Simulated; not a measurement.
# Cu6S8P2, a composed functional: a self-consistent calculation at fixed positions

Program: an electronic-structure code (development build), plane waves with its own PAW datasets. The cell matches entry 7706794 of the Crystallography Open Database, at 1.011 times its volume per atom.

## Input

Lengths are in Å, energies in eV and positions fractional. Keys for the starting density, mixing and convergence are left out.

```yaml
crystal:
  lattice:
    - [7.305108, 0.0, 0.0]
    - [0.0, 6.356906, 0.0]
    - [0.0, 0.0, 6.104701]
  atoms:
    - { symbol: Cu, position: [0.5, 0.35265, 0.58397] }
    - { symbol: Cu, position: [0.0, 0.64735, 0.08397] }
    - { symbol: Cu, position: [0.24561, 0.82142, 0.57297] }
    - { symbol: Cu, position: [0.25439, 0.17858, 0.07297] }
    - { symbol: Cu, position: [0.75439, 0.82142, 0.57297] }
    - { symbol: Cu, position: [0.74561, 0.17858, 0.07297] }
    - { symbol: S, position: [0.2332, 0.16833, 0.6968] }
    - { symbol: S, position: [0.2668, 0.83167, 0.1968] }
    - { symbol: S, position: [0.7668, 0.16833, 0.6968] }
    - { symbol: S, position: [0.7332, 0.83167, 0.1968] }
    - { symbol: S, position: [0.0, 0.3177, 0.2447] }
    - { symbol: S, position: [0.5, 0.6823, 0.7447] }
    - { symbol: S, position: [0.0, 0.6281, 0.704] }
    - { symbol: S, position: [0.5, 0.3719, 0.204] }
    - { symbol: P, position: [0.0, 0.3231, 0.5853] }
    - { symbol: P, position: [0.5, 0.6769, 0.0853] }
kpoints:
  mp_grid: { grid: [3, 3, 3], shift: [0.5, 0.5, 0.0] }
magnetization:
  spin_polarized: false
scf:
  occupations: { method: fermi_dirac }
  lower_state_search: "off"
hamiltonian:
  pseudopotentials: { kind: paw }
  xc: { exchange: { b88: 0.21, rpw86: 0.79 }, correlation: pbesol }
basis:
  ecutwfc: 420
```

## Result

- Free energy: -48804.8869 eV per cell, -3050.3054 eV per atom (its zero depends on the PAW datasets)
- Energy extrapolated to zero smearing: -48804.8866 eV per cell
- Valence electrons: 172
- k-points at the start of the run: 8
- Spin: not polarised

Electrons near each atom are the smooth valence density's integral over a sphere (radii in Å: Cu 1.40, S 1.32, P 1.39). The spheres may overlap, only waves up to 11 Å⁻¹ are summed, and the values aren't ionic charges.

| Atom | Electrons |
|---|---|
| Cu 1 | 18.64 |
| Cu 2 | 18.64 |
| Cu 3 | 18.73 |
| Cu 4 | 18.73 |
| Cu 5 | 18.73 |
| Cu 6 | 18.73 |
| S 7 | 5.57 |
| S 8 | 5.57 |
| S 9 | 5.57 |
| S 10 | 5.57 |
| S 11 | 5.62 |
| S 12 | 5.62 |
| S 13 | 5.60 |
| S 14 | 5.60 |
| P 15 | 5.46 |
| P 16 | 5.46 |

Long-wave Fourier components of the smooth valence density, as its integral over the cell times exp(-iG·r), in electrons:

| h k l | d, Å | Re | Im |
|---|---|---|---|
| 0 1 0 | 6.357 | 4.76 | 0.00 |
| 1 1 0 | 4.795 | 0.00 | 19.8 |
| 1 -1 0 | 4.795 | 0.00 | -19.8 |
| 1 0 1 | 4.684 | 19.3 | -11.6 |
| 1 0 -1 | 4.684 | 19.3 | 11.6 |
| 0 1 1 | 4.403 | -10.1 | -23.4 |
| 0 1 -1 | 4.403 | 10.1 | -23.4 |
| 1 1 1 | 3.771 | -14.2 | 7.82 |
| 1 1 -1 | 3.771 | -14.2 | -7.82 |
| 1 -1 1 | 3.771 | -14.2 | 7.82 |
| 1 -1 -1 | 3.771 | -14.2 | -7.82 |
| 2 0 0 | 3.653 | -26.6 | 0.00 |
| 0 2 0 | 3.179 | -57.7 | 0.00 |
| 2 1 0 | 3.167 | -57.2 | 0.00 |

This state isn't known to be the ground state.
